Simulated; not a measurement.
# Cs2Zr2Ag2Se6, r2SCAN: a self-consistent calculation at fixed positions

Program: an electronic-structure code (development build), plane waves with its own PAW datasets. The cell is a known structure type with other elements put in, at an estimated volume. It was generated, and needn't be a real material.

## Input

Lengths are in Å, energies in eV and positions fractional. Keys for the starting density, mixing and convergence are left out.

```yaml
crystal:
  lattice:
    - [3.914438, 0.0, 0.0]
    - [1.957219, -7.943712, 0.0]
    - [0.0, 0.0, -10.244936]
  atoms:
    - { symbol: Cs, position: [0.74457, 0.51086, 0.75] }
    - { symbol: Cs, position: [0.25543, 0.48914, 0.25] }
    - { symbol: Zr, position: [0.0, 0.0, 0.0] }
    - { symbol: Zr, position: [0.0, 0.0, 0.5] }
    - { symbol: Ag, position: [0.46521, 0.06958, 0.75] }
    - { symbol: Ag, position: [0.53479, 0.93042, 0.25] }
    - { symbol: Se, position: [0.38538, 0.22924, 0.9511] }
    - { symbol: Se, position: [0.61462, 0.77076, 0.4511] }
    - { symbol: Se, position: [0.61462, 0.77076, 0.0489] }
    - { symbol: Se, position: [0.38538, 0.22924, 0.5489] }
    - { symbol: Se, position: [0.05833, 0.88334, 0.75] }
    - { symbol: Se, position: [0.94167, 0.11666, 0.25] }
kpoints:
  mp_grid: { grid: [5, 3, 2], shift: [0.0, 0.0, 0.5] }
magnetization:
  spin_polarized: false
scf:
  occupations: { method: cold, width: 0.0881 }
  lower_state_search: "off"
hamiltonian:
  pseudopotentials: { kind: paw }
  xc: r2scan
basis:
  ecutwfc: 500
```

## Result

- Free energy: -67852.6569 eV per cell, -5654.3881 eV per atom (its zero depends on the PAW datasets)
- Energy extrapolated to zero smearing: -67852.6569 eV per cell
- Valence electrons: 176
- k-points at the start of the run: 8
- Spin: not polarised

Electrons near each atom are the smooth valence density's integral over a sphere (radii in Å: Cs 1.40, Zr 1.40, Ag 1.40, Se 1.40). The spheres may overlap, only waves up to 11 Å⁻¹ are summed, and the values aren't ionic charges.

| Atom | Electrons |
|---|---|
| Cs 1 | 6.72 |
| Cs 2 | 6.72 |
| Zr 3 | 9.89 |
| Zr 4 | 9.89 |
| Ag 5 | 18.47 |
| Ag 6 | 18.47 |
| Se 7 | 15.24 |
| Se 8 | 15.24 |
| Se 9 | 15.24 |
| Se 10 | 15.24 |
| Se 11 | 15.34 |
| Se 12 | 15.34 |

Long-wave Fourier components of the smooth valence density, as its integral over the cell times exp(-iG·r), in electrons:

| h k l | d, Å | Re | Im |
|---|---|---|---|
| 0 1 0 | 7.944 | 68.6 | 0.00 |
| 0 1 1 | 6.278 | 11.6 | 0.00 |
| 0 1 -1 | 6.278 | -11.6 | 0.00 |
| 0 0 2 | 5.122 | -8.80 | 0.00 |
| 0 1 2 | 4.305 | -15.6 | 0.00 |
| 0 1 -2 | 4.305 | -15.6 | 0.00 |
| 0 2 0 | 3.972 | -3.39 | 0.00 |
| 1 0 0 | 3.801 | -28.3 | 0.00 |
| 1 1 0 | 3.801 | -28.3 | 0.00 |
| 0 2 1 | 3.703 | 2.44 | 0.00 |
| 0 2 -1 | 3.703 | -2.44 | 0.00 |
| 1 0 1 | 3.563 | 16.4 | 0.00 |
| 1 0 -1 | 3.563 | -16.4 | 0.00 |
| 1 1 1 | 3.563 | -16.4 | 0.00 |

This state isn't known to be the ground state.
